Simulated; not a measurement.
# Mn4InGe4Ni2, PBE: a self-consistent calculation at fixed positions

Program: an electronic-structure code (development build), plane waves with its own PAW datasets. The cell is a known structure type with other elements put in, at an estimated volume. It was generated, and needn't be a real material.

## Input

Lengths are in Å, energies in eV and positions fractional. Keys for the starting density, mixing and convergence are left out.

```yaml
crystal:
  lattice:
    - [0.0, 3.906489, 0.0]
    - [7.141916, -1.953245, 0.0]
    - [2.058617, 0.0, -6.16256]
  atoms:
    - { symbol: Mn, position: [0.40907, 0.81814, 0.38928] }
    - { symbol: Mn, position: [0.59093, 0.18186, 0.61072] }
    - { symbol: Mn, position: [0.34474, 0.68948, 0.93673] }
    - { symbol: Mn, position: [0.65526, 0.31052, 0.06327] }
    - { symbol: In, position: [0.0, 0.0, 0.0] }
    - { symbol: Ge, position: [0.20178, 0.40356, 0.73411] }
    - { symbol: Ge, position: [0.79822, 0.59644, 0.26589] }
    - { symbol: Ge, position: [0.0649, 0.1298, 0.33817] }
    - { symbol: Ge, position: [0.9351, 0.8702, 0.66183] }
    - { symbol: Ni, position: [0.21761, 0.43522, 0.3593] }
    - { symbol: Ni, position: [0.78239, 0.56478, 0.6407] }
kpoints:
  mp_grid: { grid: [5, 3, 3], shift: [0.0, 0.0, 0.5] }
magnetization:
  spin_polarized: false
scf:
  occupations: { method: fermi_dirac }
  lower_state_search: "off"
hamiltonian:
  pseudopotentials: { kind: paw }
  xc: pbe
basis:
  ecutwfc: 420
```

## Result

- Free energy: -50047.4036 eV per cell, -4549.7640 eV per atom (its zero depends on the PAW datasets)
- Energy extrapolated to zero smearing: -50047.0593 eV per cell
- Valence electrons: 165
- k-points at the start of the run: 23
- Spin: not polarised

Electrons near each atom are the smooth valence density's integral over a sphere (radii in Å: Mn 1.40, In 1.40, Ge 1.40, Ni 1.38). The spheres may overlap, only waves up to 11 Å⁻¹ are summed, and the values aren't ionic charges.

| Atom | Electrons |
|---|---|
| Mn 1 | 14.15 |
| Mn 2 | 14.15 |
| Mn 3 | 14.13 |
| Mn 4 | 14.13 |
| In 5 | 11.52 |
| Ge 6 | 13.23 |
| Ge 7 | 13.23 |
| Ge 8 | 13.27 |
| Ge 9 | 13.27 |
| Ni 10 | 18.06 |
| Ni 11 | 18.06 |

Long-wave Fourier components of the smooth valence density, as its integral over the cell times exp(-iG·r), in electrons:

| h k l | d, Å | Re | Im |
|---|---|---|---|
| 0 1 0 | 6.774 | -22.0 | 0.00 |
| 0 0 1 | 6.163 | -21.6 | 0.00 |
| 0 1 1 | 5.509 | 0.07 | 0.00 |
| 0 1 -1 | 3.974 | 10.1 | 0.00 |
| 1 0 0 | 3.754 | 8.42 | 0.00 |
| 1 -1 0 | 3.754 | 8.42 | 0.00 |
| 0 2 1 | 3.468 | -11.7 | 0.00 |
| 0 2 0 | 3.387 | 3.31 | 0.00 |
| 1 0 1 | 3.339 | -12.8 | 0.00 |
| 1 -1 -1 | 3.339 | -12.8 | 0.00 |
| 0 1 2 | 3.215 | 7.03 | 0.00 |
| 1 0 -1 | 3.088 | 6.32 | 0.00 |
| 1 -1 1 | 3.088 | 6.32 | 0.00 |
| 0 0 2 | 3.081 | -7.08 | 0.00 |

This state isn't known to be the ground state.
